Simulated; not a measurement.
# S8Re4Li4, r2SCAN: a self-consistent calculation at fixed positions

Program: an electronic-structure code (development build), plane waves with its own PAW datasets. The cell is a known structure type with other elements put in, then strained and with its atoms displaced. It was generated, and needn't be a real material.

## Input

Lengths are in Å, energies in eV and positions fractional. Keys for the starting density, mixing and convergence are left out.

```yaml
crystal:
  lattice:
    - [6.400107, -0.026676, 0.012378]
    - [-0.032318, 7.711065, -0.098299]
    - [0.011835, -0.07758, 6.035541]
  atoms:
    - { symbol: S, position: [0.067561, 0.121309, 0.63366] }
    - { symbol: S, position: [0.935163, 0.888764, 0.131794] }
    - { symbol: S, position: [0.435139, 0.611141, 0.140771] }
    - { symbol: S, position: [0.559906, 0.380349, 0.641613] }
    - { symbol: S, position: [0.41022, 0.128643, 0.116103] }
    - { symbol: S, position: [0.593062, 0.861529, 0.615919] }
    - { symbol: S, position: [0.092186, 0.634331, 0.614687] }
    - { symbol: S, position: [0.908503, 0.363631, 0.110717] }
    - { symbol: Re, position: [0.070584, 0.132237, 0.003488] }
    - { symbol: Re, position: [0.923518, 0.87745, 0.50618] }
    - { symbol: Re, position: [0.430711, 0.623857, 0.500013] }
    - { symbol: Re, position: [0.576003, 0.378802, 0.994299] }
    - { symbol: Li, position: [0.081535, 0.617529, 0.001621] }
    - { symbol: Li, position: [0.917889, 0.383616, 0.501436] }
    - { symbol: Li, position: [0.412688, 0.119952, 0.509182] }
    - { symbol: Li, position: [0.589381, 0.884294, 0.014781] }
kpoints:
  mp_grid: { grid: [3, 3, 3], shift: [0.5, 0.0, 0.0] }
magnetization:
  spin_polarized: false
scf:
  occupations: { method: fermi_dirac }
  lower_state_search: "off"
hamiltonian:
  pseudopotentials: { kind: paw }
  xc: r2scan
basis:
  ecutwfc: 500
```

## Result

- Free energy: -51597.3691 eV per cell, -3224.8356 eV per atom (its zero depends on the PAW datasets)
- Energy extrapolated to zero smearing: -51597.2477 eV per cell
- Valence electrons: 120
- k-points at the start of the run: 14
- Spin: not polarised

Electrons near each atom are the smooth valence density's integral over a sphere (radii in Å: S 1.32, Re 1.40, Li 1.40). The spheres may overlap, only waves up to 11 Å⁻¹ are summed, and the values aren't ionic charges.

| Atom | Electrons |
|---|---|
| S 1 | 5.77 |
| S 2 | 5.72 |
| S 3 | 5.86 |
| S 4 | 5.84 |
| S 5 | 5.62 |
| S 6 | 5.78 |
| S 7 | 5.66 |
| S 8 | 5.82 |
| Re 9 | 14.14 |
| Re 10 | 14.05 |
| Re 11 | 14.14 |
| Re 12 | 14.16 |
| Li 13 | 2.97 |
| Li 14 | 2.98 |
| Li 15 | 3.01 |
| Li 16 | 3.02 |

Long-wave Fourier components of the smooth valence density, as its integral over the cell times exp(-iG·r), in electrons:

| h k l | d, Å | Re | Im |
|---|---|---|---|
| 0 1 0 | 7.709 | -0.56 | -0.74 |
| 1 0 0 | 6.400 | -0.07 | 0.80 |
| 0 0 1 | 6.034 | 0.13 | 0.72 |
| 1 -1 0 | 4.944 | 26.7 | 1.23 |
| 1 1 0 | 4.904 | 25.5 | -0.60 |
| 0 1 -1 | 4.812 | -0.67 | -28.4 |
| 0 1 1 | 4.694 | -0.12 | -28.9 |
| 1 0 1 | 4.399 | 0.16 | 0.32 |
| 1 0 -1 | 4.382 | 0.88 | 0.45 |
| 1 -1 1 | 3.861 | 0.02 | -10.2 |
| 0 2 0 | 3.854 | 0.81 | -0.06 |
| 1 1 -1 | 3.831 | 1.23 | -11.2 |
| 1 -1 -1 | 3.789 | -1.51 | -10.8 |
| 1 1 1 | 3.781 | -0.81 | -10.6 |

This state isn't known to be the ground state.
